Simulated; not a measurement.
# Cs2InTlCl6, r2SCAN: a self-consistent calculation at fixed positions

Program: an electronic-structure code (development build), plane waves with its own PAW datasets. The cell is a known structure type with other elements put in, at an estimated volume. It was generated, and needn't be a real material.

## Input

Lengths are in Å, energies in eV and positions fractional. Keys for the starting density, mixing and convergence are left out.

```yaml
crystal:
  lattice:
    - [0.0, 5.267924, 5.267924]
    - [5.267924, 0.0, 5.267924]
    - [5.267924, 5.267924, 0.0]
  atoms:
    - { symbol: Cs, position: [0.25, 0.25, 0.25] }
    - { symbol: Cs, position: [0.75, 0.75, 0.75] }
    - { symbol: In, position: [0.0, 0.0, 0.0] }
    - { symbol: Tl, position: [0.5, 0.5, 0.5] }
    - { symbol: Cl, position: [0.76021, 0.23979, 0.23979] }
    - { symbol: Cl, position: [0.23979, 0.76021, 0.23979] }
    - { symbol: Cl, position: [0.23979, 0.76021, 0.76021] }
    - { symbol: Cl, position: [0.76021, 0.23979, 0.76021] }
    - { symbol: Cl, position: [0.23979, 0.23979, 0.76021] }
    - { symbol: Cl, position: [0.76021, 0.76021, 0.23979] }
kpoints:
  mp_grid: { grid: [3, 3, 3], shift: [0.0, 0.0, 0.0] }
magnetization:
  spin_polarized: false
scf:
  occupations: { method: fermi_dirac }
  lower_state_search: "off"
hamiltonian:
  pseudopotentials: { kind: paw }
  xc: r2scan
basis:
  ecutwfc: 500
```

## Result

- Free energy: -34960.2515 eV per cell, -3496.0251 eV per atom (its zero depends on the PAW datasets)
- Energy extrapolated to zero smearing: -34960.2514 eV per cell
- Valence electrons: 86
- k-points at the start of the run: 4
- Spin: not polarised

Electrons near each atom are the smooth valence density's integral over a sphere (radii in Å: Cs 1.40, In 1.40, Tl 1.40, Cl 1.28). The spheres may overlap, only waves up to 11 Å⁻¹ are summed, and the values aren't ionic charges.

| Atom | Electrons |
|---|---|
| Cs 1 | 6.67 |
| Cs 2 | 6.67 |
| In 3 | 11.38 |
| Tl 4 | 11.33 |
| Cl 5 | 6.27 |
| Cl 6 | 6.27 |
| Cl 7 | 6.27 |
| Cl 8 | 6.27 |
| Cl 9 | 6.27 |
| Cl 10 | 6.27 |

Long-wave Fourier components of the smooth valence density, as its integral over the cell times exp(-iG·r), in electrons:

| h k l | d, Å | Re | Im |
|---|---|---|---|
| 0 0 1 | 6.083 | 2.40 | 0.00 |
| 0 1 0 | 6.083 | 2.40 | 0.00 |
| 1 0 0 | 6.083 | 2.40 | 0.00 |
| 1 1 1 | 6.083 | 2.40 | 0.00 |
| 0 1 1 | 5.268 | 20.1 | 0.00 |
| 1 0 1 | 5.268 | 20.1 | 0.00 |
| 1 1 0 | 5.268 | 20.1 | 0.00 |
| 0 1 -1 | 3.725 | 16.7 | 0.00 |
| 1 0 -1 | 3.725 | 16.7 | 0.00 |
| 1 1 2 | 3.725 | 16.7 | 0.00 |
| 1 -1 0 | 3.725 | 16.7 | 0.00 |
| 1 2 1 | 3.725 | 16.7 | 0.00 |
| 2 1 1 | 3.725 | 16.7 | 0.00 |
| 0 1 2 | 3.177 | -0.04 | 0.00 |

This state isn't known to be the ground state.
